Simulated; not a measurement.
# AsZn, r2SCAN: a self-consistent calculation at fixed positions

Program: an electronic-structure code (development build), plane waves with its own PAW datasets. The system is an isolated atom, molecule or cluster in a periodic box.

## Input

Lengths are in Å, energies in eV and positions fractional. Keys for the starting density, mixing and convergence are left out.

```yaml
crystal:
  lattice:
    - [10.657923, 0.0, 0.0]
    - [0.0, 12.186831, 0.0]
    - [0.0, 0.0, 12.405515]
  atoms:
    - { symbol: As, position: [0.8566, 0.726446, 0.292912] }
    - { symbol: Zn, position: [0.958858, 0.799748, 0.473827] }
kpoints:
  mp_grid: { grid: [1, 1, 1], shift: [0.0, 0.0, 0.0] }
magnetization:
  spin_polarized: false
scf:
  occupations: { method: fermi_dirac, width: 0.0608 }
  lower_state_search: "off"
hamiltonian:
  pseudopotentials: { kind: paw }
  xc: r2scan
basis:
  ecutwfc: 500
```

## Result

- Free energy: -8185.1653 eV per cell, -4092.5827 eV per atom (its zero depends on the PAW datasets)
- Energy extrapolated to zero smearing: -8185.0769 eV per cell
- Valence electrons: 27
- k-points at the start of the run: 1
- Spin: not polarised

Electrons near each atom are the smooth valence density's integral over a sphere (radii in Å: As 1.40, Zn 1.40). The spheres may overlap, only waves up to 11 Å⁻¹ are summed, and the values aren't ionic charges.

| Atom | Electrons |
|---|---|
| As 1 | 13.56 |
| Zn 2 | 10.79 |

Long-wave Fourier components of the smooth valence density, as its integral over the cell times exp(-iG·r), in electrons:

| h k l | d, Å | Re | Im |
|---|---|---|---|
| 0 0 1 | 12.405 | -15.3 | -16.2 |
| 0 1 0 | 12.187 | 1.35 | 25.5 |
| 1 0 0 | 10.658 | 20.0 | 14.3 |
| 0 1 1 | 8.694 | 12.7 | -12.9 |
| 0 1 -1 | 8.694 | -18.2 | -15.7 |
| 1 0 1 | 8.084 | -1.76 | -16.2 |
| 1 0 -1 | 8.084 | -24.0 | 4.45 |
| 1 1 0 | 8.023 | -11.7 | 18.2 |
| 1 -1 0 | 8.023 | 15.6 | -19.6 |
| 1 1 1 | 6.737 | 11.2 | -1.12 |
| 1 1 -1 | 6.737 | -5.75 | -23.8 |
| 1 -1 1 | 6.737 | -19.5 | 1.67 |
| 1 -1 -1 | 6.737 | 2.85 | 21.7 |
| 0 0 2 | 6.203 | -1.51 | 10.6 |

This state isn't known to be the ground state.
